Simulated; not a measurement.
# CaCrO2, r2SCAN with spin-orbit coupling: a self-consistent calculation at fixed positions

Program: an electronic-structure code (development build), plane waves with its own PAW datasets. The cell is a known structure type with other elements put in, at an estimated volume. It was generated, and needn't be a real material.

## Input

Lengths are in Å, energies in eV and positions fractional. Keys for the starting density, mixing and convergence are left out.

```yaml
crystal:
  lattice:
    - [3.91853, 0.0, 0.0]
    - [0.0, 3.91853, 0.0]
    - [0.0, 0.0, 3.378245]
  atoms:
    - { symbol: Ca, position: [0.5, 0.5, 0.5] }
    - { symbol: Cr, position: [0.0, 0.0, 0.0], spin: 3, spin_axis: [0.0, 0.0, 1.0] }
    - { symbol: O, position: [0.5, 0.0, 0.0] }
    - { symbol: O, position: [0.0, 0.5, 0.0] }
kpoints:
  mp_grid: { grid: [5, 5, 5], shift: [0.0, 0.0, 0.5] }
magnetization:
  noncollinear: true
  spin_orbit: true
scf:
  occupations: { method: fermi_dirac }
hamiltonian:
  pseudopotentials: { kind: paw_fr }
  xc: r2scan
basis:
  ecutwfc: 500
```

## Result

- Free energy: -6344.5327 eV per cell, -1586.1332 eV per atom (its zero depends on the PAW datasets)
- Energy extrapolated to zero smearing: -6344.5109 eV per cell
- Valence electrons: 36
- k-points at the start of the run: 18
- Spin: spinor wavefunctions
- Total spin moment of the cell: about (0.0, 0.0, 3.7) μB

Electrons near each atom are the smooth valence density's integral over a sphere (radii in Å: Ca 1.40, Cr 1.40, O 0.95). The spheres may overlap, only waves up to 11 Å⁻¹ are summed, and the values aren't ionic charges. The spin moments are the program's own, under a smooth weight round each atom that overlaps its neighbours', so an atom can show some of a neighbour's spin and they needn't add up to the total.

| Atom | Electrons | Spin moment (x, y, z), μB |
|---|---|---|
| Ca 1 | 8.44 | 0.00, 0.00, 0.03 |
| Cr 2 | 13.85 | 0.00, 0.00, 2.98 |
| O 3 | 5.75 | 0.00, 0.00, 0.35 |
| O 4 | 5.75 | 0.00, 0.00, 0.35 |

Long-wave Fourier components of the smooth valence density, as its integral over the cell times exp(-iG·r), in electrons:

| h k l | d, Å | Re | Im |
|---|---|---|---|
| 0 1 0 | 3.918 | 3.95 | 0.00 |
| 1 0 0 | 3.918 | 3.95 | 0.00 |
| 0 0 1 | 3.378 | 13.6 | 0.00 |
| 1 1 0 | 2.771 | 5.48 | 0.00 |
| 1 -1 0 | 2.771 | 5.48 | 0.00 |
| 0 1 1 | 2.559 | 13.2 | 0.00 |
| 0 1 -1 | 2.559 | 13.2 | 0.00 |
| 1 0 1 | 2.559 | 13.2 | 0.00 |
| 1 0 -1 | 2.559 | 13.2 | 0.00 |
| 1 1 1 | 2.142 | -3.42 | 0.00 |
| 1 1 -1 | 2.142 | -3.42 | 0.00 |
| 1 -1 1 | 2.142 | -3.42 | 0.00 |
| 1 -1 -1 | 2.142 | -3.42 | 0.00 |
| 0 2 0 | 1.959 | 15.9 | 0.00 |

A later search on this cell and these settings reached a state 3.0 meV per atom lower, so the state above isn't the ground state.
